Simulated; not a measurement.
# Sr2S2Cu3O2, PBE: a self-consistent calculation at fixed positions

Program: an electronic-structure code (development build), plane waves with its own PAW datasets. The cell is a crystal's, with a point defect. It was generated, and needn't be a real material.

## Input

Lengths are in Å, energies in eV and positions fractional. Keys for the starting density, mixing and convergence are left out.

```yaml
crystal:
  lattice:
    - [-0.061847, 4.001623, 0.001264]
    - [3.917479, -0.061847, 0.045539]
    - [1.821998, 1.966951, -8.693869]
  atoms:
    - { symbol: Sr, position: [0.624779, 0.606904, 0.799016] }
    - { symbol: Sr, position: [0.339845, 0.441086, 0.170148] }
    - { symbol: S, position: [0.990966, 0.010704, 0.015445] }
    - { symbol: Cu, position: [0.19647, 0.220125, 0.66823] }
    - { symbol: S, position: [0.81096, 0.831021, 0.33001] }
    - { symbol: Cu, position: [0.216222, 0.720402, 0.515103] }
    - { symbol: Cu, position: [0.792051, 0.221241, 0.491815] }
    - { symbol: O, position: [0.947242, 0.511255, 0.003701] }
    - { symbol: O, position: [0.479984, 0.948821, 0.987719] }
kpoints:
  mp_grid: { grid: [5, 5, 2], shift: [0.0, 0.0, 0.0] }
magnetization:
  spin_polarized: false
scf:
  occupations: { method: fermi_dirac }
  lower_state_search: "off"
hamiltonian:
  pseudopotentials: { kind: paw }
  xc: pbe
basis:
  ecutwfc: 420
```

## Result

- Free energy: -29903.5808 eV per cell, -3322.6201 eV per atom (its zero depends on the PAW datasets)
- Energy extrapolated to zero smearing: -29903.5268 eV per cell
- Valence electrons: 101
- k-points at the start of the run: 26
- Spin: not polarised

Electrons near each atom are the smooth valence density's integral over a sphere (radii in Å: Sr 1.40, S 1.32, Cu 1.40, O 0.95). The spheres may overlap, only waves up to 11 Å⁻¹ are summed, and the values aren't ionic charges.

| Atom | Electrons |
|---|---|
| Sr 1 | 8.18 |
| Sr 2 | 8.24 |
| S 3 | 5.51 |
| Cu 4 | 18.68 |
| S 5 | 5.41 |
| Cu 6 | 18.64 |
| Cu 7 | 18.59 |
| O 8 | 5.68 |
| O 9 | 5.67 |

Long-wave Fourier components of the smooth valence density, as its integral over the cell times exp(-iG·r), in electrons:

| h k l | d, Å | Re | Im |
|---|---|---|---|
| 0 0 1 | 8.715 | -24.3 | 12.5 |
| 0 0 2 | 4.358 | 27.3 | -14.2 |
| 1 0 0 | 3.900 | 10.1 | -11.6 |
| 1 0 1 | 3.898 | -0.32 | 7.45 |
| 0 1 0 | 3.840 | -2.35 | -9.25 |
| 0 1 1 | 3.801 | 5.51 | 9.22 |
| 1 0 -1 | 3.297 | -19.9 | 4.32 |
| 1 0 2 | 3.293 | -13.6 | 1.55 |
| 0 1 -1 | 3.283 | -11.2 | 6.56 |
| 0 1 2 | 3.212 | -8.14 | 7.71 |
| 0 0 3 | 2.905 | -8.36 | -0.57 |
| 1 -1 0 | 2.843 | -8.65 | 9.75 |
| 1 1 1 | 2.755 | -10.6 | -13.4 |
| 1 -1 1 | 2.716 | 16.8 | 3.61 |

This state isn't known to be the ground state.
